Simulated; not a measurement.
# SmCu5, PBE: a self-consistent calculation at fixed positions

Program: an electronic-structure code (development build), plane waves with its own PAW datasets. The cell matches entry 1524505 of the Crystallography Open Database, at 1.029 times its volume per atom.

## Input

Lengths are in Å, energies in eV and positions fractional. Keys for the starting density, mixing and convergence are left out.

```yaml
crystal:
  lattice:
    - [2.561135, 4.436014, 0.0]
    - [-2.561135, 4.436014, 0.0]
    - [0.0, 0.0, 4.137995]
  atoms:
    - { symbol: Sm, position: [0.0, 0.0, 0.0] }
    - { symbol: Cu, position: [0.3333, 0.3334, 0.0] }
    - { symbol: Cu, position: [0.6666, 0.6667, 0.0] }
    - { symbol: Cu, position: [0.5, 0.5, 0.5] }
    - { symbol: Cu, position: [0.5, 0.0, 0.5] }
    - { symbol: Cu, position: [0.0, 0.5, 0.5] }
kpoints:
  mp_grid: { grid: [4, 4, 4], shift: [0.0, 0.0, 0.5] }
magnetization:
  spin_polarized: false
scf:
  occupations: { method: fermi_dirac }
  lower_state_search: "off"
hamiltonian:
  pseudopotentials: { kind: paw }
  xc: pbe
basis:
  ecutwfc: 420
```

## Result

- Free energy: -41366.7546 eV per cell, -6894.4591 eV per atom (its zero depends on the PAW datasets)
- Energy extrapolated to zero smearing: -41366.2978 eV per cell
- Valence electrons: 111
- k-points at the start of the run: 14
- Spin: not polarised

Electrons near each atom are the smooth valence density's integral over a sphere (radii in Å: Sm 1.40, Cu 1.40). The spheres may overlap, only waves up to 11 Å⁻¹ are summed, and the values aren't ionic charges.

| Atom | Electrons |
|---|---|
| Sm 1 | 13.73 |
| Cu 2 | 18.66 |
| Cu 3 | 18.66 |
| Cu 4 | 18.70 |
| Cu 5 | 18.70 |
| Cu 6 | 18.70 |

Long-wave Fourier components of the smooth valence density, as its integral over the cell times exp(-iG·r), in electrons:

| h k l | d, Å | Re | Im |
|---|---|---|---|
| 0 1 0 | 4.436 | -21.7 | 0.01 |
| 1 0 0 | 4.436 | -21.7 | -0.01 |
| 1 1 0 | 4.436 | -21.7 | 0.00 |
| 0 0 1 | 4.138 | -5.15 | 0.00 |
| 0 1 1 | 3.026 | 8.74 | 0.00 |
| 0 1 -1 | 3.026 | 8.74 | 0.00 |
| 1 0 1 | 3.026 | 8.74 | 0.00 |
| 1 0 -1 | 3.026 | 8.74 | 0.00 |
| 1 1 1 | 3.026 | 8.75 | 0.00 |
| 1 1 -1 | 3.026 | 8.75 | 0.00 |
| 1 -1 0 | 2.561 | 20.7 | 0.02 |
| 1 2 0 | 2.561 | 20.7 | -0.01 |
| 2 1 0 | 2.561 | 20.7 | 0.01 |
| 0 2 0 | 2.218 | 30.5 | 0.01 |

This state isn't known to be the ground state.
